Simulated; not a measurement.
# Rb2PtCl6, PBE: a self-consistent calculation at fixed positions

Program: an electronic-structure code (development build), plane waves with its own PAW datasets. The cell is strained, with displaced atoms. It was generated, and needn't be a real material.

## Input

Lengths are in Å, energies in eV and positions fractional. Keys for the starting density, mixing and convergence are left out.

```yaml
crystal:
  lattice:
    - [0.002444, 4.945215, 4.96777]
    - [4.820572, 0.179221, 4.790993]
    - [5.004974, 4.952841, -0.005182]
  atoms:
    - { symbol: Rb, position: [0.225255, 0.254102, 0.26397] }
    - { symbol: Rb, position: [0.75139, 0.75148, 0.748533] }
    - { symbol: Pt, position: [0.986211, 0.016921, 0.999067] }
    - { symbol: Cl, position: [0.754182, 0.269971, 0.225772] }
    - { symbol: Cl, position: [0.244161, 0.748726, 0.247439] }
    - { symbol: Cl, position: [0.221591, 0.769493, 0.761435] }
    - { symbol: Cl, position: [0.736014, 0.230254, 0.788716] }
    - { symbol: Cl, position: [0.235206, 0.2719, 0.749028] }
    - { symbol: Cl, position: [0.748953, 0.75468, 0.247554] }
kpoints:
  mp_grid: { grid: [3, 4, 3], shift: [0.0, 0.5, 0.5] }
magnetization:
  spin_polarized: false
scf:
  occupations: { method: fermi_dirac }
  lower_state_search: "off"
hamiltonian:
  pseudopotentials: { kind: paw }
  xc: pbe
basis:
  ecutwfc: 420
```

## Result

- Free energy: -25545.3254 eV per cell, -2838.3695 eV per atom (its zero depends on the PAW datasets)
- Energy extrapolated to zero smearing: -25545.3248 eV per cell
- Valence electrons: 78
- k-points at the start of the run: 18
- Spin: not polarised

Electrons near each atom are the smooth valence density's integral over a sphere (radii in Å: Rb 1.40, Pt 1.40, Cl 1.28). The spheres may overlap, only waves up to 11 Å⁻¹ are summed, and the values aren't ionic charges.

| Atom | Electrons |
|---|---|
| Rb 1 | 7.46 |
| Rb 2 | 7.46 |
| Pt 3 | 16.98 |
| Cl 4 | 6.22 |
| Cl 5 | 6.18 |
| Cl 6 | 6.21 |
| Cl 7 | 6.29 |
| Cl 8 | 6.17 |
| Cl 9 | 6.17 |

Long-wave Fourier components of the smooth valence density, as its integral over the cell times exp(-iG·r), in electrons:

| h k l | d, Å | Re | Im |
|---|---|---|---|
| 0 0 1 | 5.712 | 17.5 | -0.03 |
| 1 1 1 | 5.706 | 15.4 | -0.23 |
| 1 0 0 | 5.701 | 17.8 | 1.46 |
| 0 1 0 | 5.432 | 14.9 | -1.46 |
| 0 1 1 | 4.906 | 12.4 | -1.12 |
| 1 1 0 | 4.877 | 12.2 | 0.22 |
| 1 0 1 | 4.854 | 12.3 | 3.36 |
| 1 0 -1 | 3.527 | 13.3 | 2.92 |
| 1 1 2 | 3.521 | 13.7 | 0.12 |
| 2 1 1 | 3.505 | 13.3 | 1.46 |
| 1 2 1 | 3.395 | 13.1 | 1.16 |
| 1 -1 0 | 3.385 | 12.8 | 2.61 |
| 0 1 -1 | 3.380 | 13.1 | -3.09 |
| 0 1 2 | 3.008 | 11.8 | -1.29 |

This state isn't known to be the ground state.
